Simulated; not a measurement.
# Bi2DyTe2, PBE: a self-consistent calculation at fixed positions

Program: an electronic-structure code (development build), plane waves with its own PAW datasets. The cell is a crystal's, with a point defect. It was generated, and needn't be a real material.

## Input

Lengths are in Å, energies in eV and positions fractional. Keys for the starting density, mixing and convergence are left out.

```yaml
crystal:
  lattice:
    - [4.302011, -0.01401, 0.005648]
    - [-0.01401, 4.323328, 0.00674]
    - [0.01195, 0.014261, 9.126682]
  atoms:
    - { symbol: Bi, position: [0.015261, 0.06378, 0.02874] }
    - { symbol: Bi, position: [0.424904, 0.493933, 0.982017] }
    - { symbol: Dy, position: [0.542068, 0.896785, 0.698924] }
    - { symbol: Te, position: [0.001584, 0.417974, 0.65559] }
    - { symbol: Te, position: [0.421958, 0.949869, 0.357228] }
kpoints:
  mp_grid: { grid: [4, 4, 2], shift: [0.5, 0.5, 0.5] }
magnetization:
  spin_polarized: true
scf:
  occupations: { method: fermi_dirac }
hamiltonian:
  pseudopotentials: { kind: paw }
  xc: pbe
basis:
  ecutwfc: 420
```

## Result

- Free energy: -49358.9849 eV per cell, -9871.7970 eV per atom (its zero depends on the PAW datasets)
- Energy extrapolated to zero smearing: -49358.8505 eV per cell
- Valence electrons: 82
- k-points at the start of the run: 16
- Spin: collinear
- Total spin moment of the cell: about 4.6 μB

Electrons near each atom are the smooth valence density's integral over a sphere (radii in Å: Bi 1.40, Dy 1.40, Te 1.40). The spheres may overlap, only waves up to 11 Å⁻¹ are summed, and the values aren't ionic charges. The spin moments are the program's own, from other spheres that don't overlap.

| Atom | Electrons | Spin moment, μB |
|---|---|---|
| Bi 1 | 12.92 | 0.00 |
| Bi 2 | 13.00 | 0.00 |
| Dy 3 | 17.83 | 4.60 |
| Te 4 | 14.17 | -0.01 |
| Te 5 | 13.93 | -0.03 |

Long-wave Fourier components of the smooth valence density, as its integral over the cell times exp(-iG·r), in electrons:

| h k l | d, Å | Re | Im |
|---|---|---|---|
| 0 0 1 | 9.127 | 3.64 | 17.5 |
| 0 0 2 | 4.563 | 0.94 | -10.2 |
| 0 1 0 | 4.323 | 12.3 | 2.57 |
| 1 0 0 | 4.302 | -12.4 | -7.56 |
| 0 1 1 | 3.912 | -7.49 | -14.4 |
| 0 1 -1 | 3.902 | -4.10 | 2.30 |
| 1 0 1 | 3.895 | -2.11 | -2.18 |
| 1 0 -1 | 3.887 | 12.7 | -4.26 |
| 0 1 2 | 3.143 | -11.8 | -2.37 |
| 1 0 2 | 3.134 | 15.7 | -20.5 |
| 0 1 -2 | 3.134 | -4.22 | -14.5 |
| 1 0 -2 | 3.126 | 1.79 | 8.30 |
| 1 -1 0 | 3.059 | -10.4 | 19.0 |
| 0 0 3 | 3.042 | 42.7 | -10.9 |

This state isn't known to be the ground state. An open f shell has many self-consistent states, and a run often ends in a higher one.
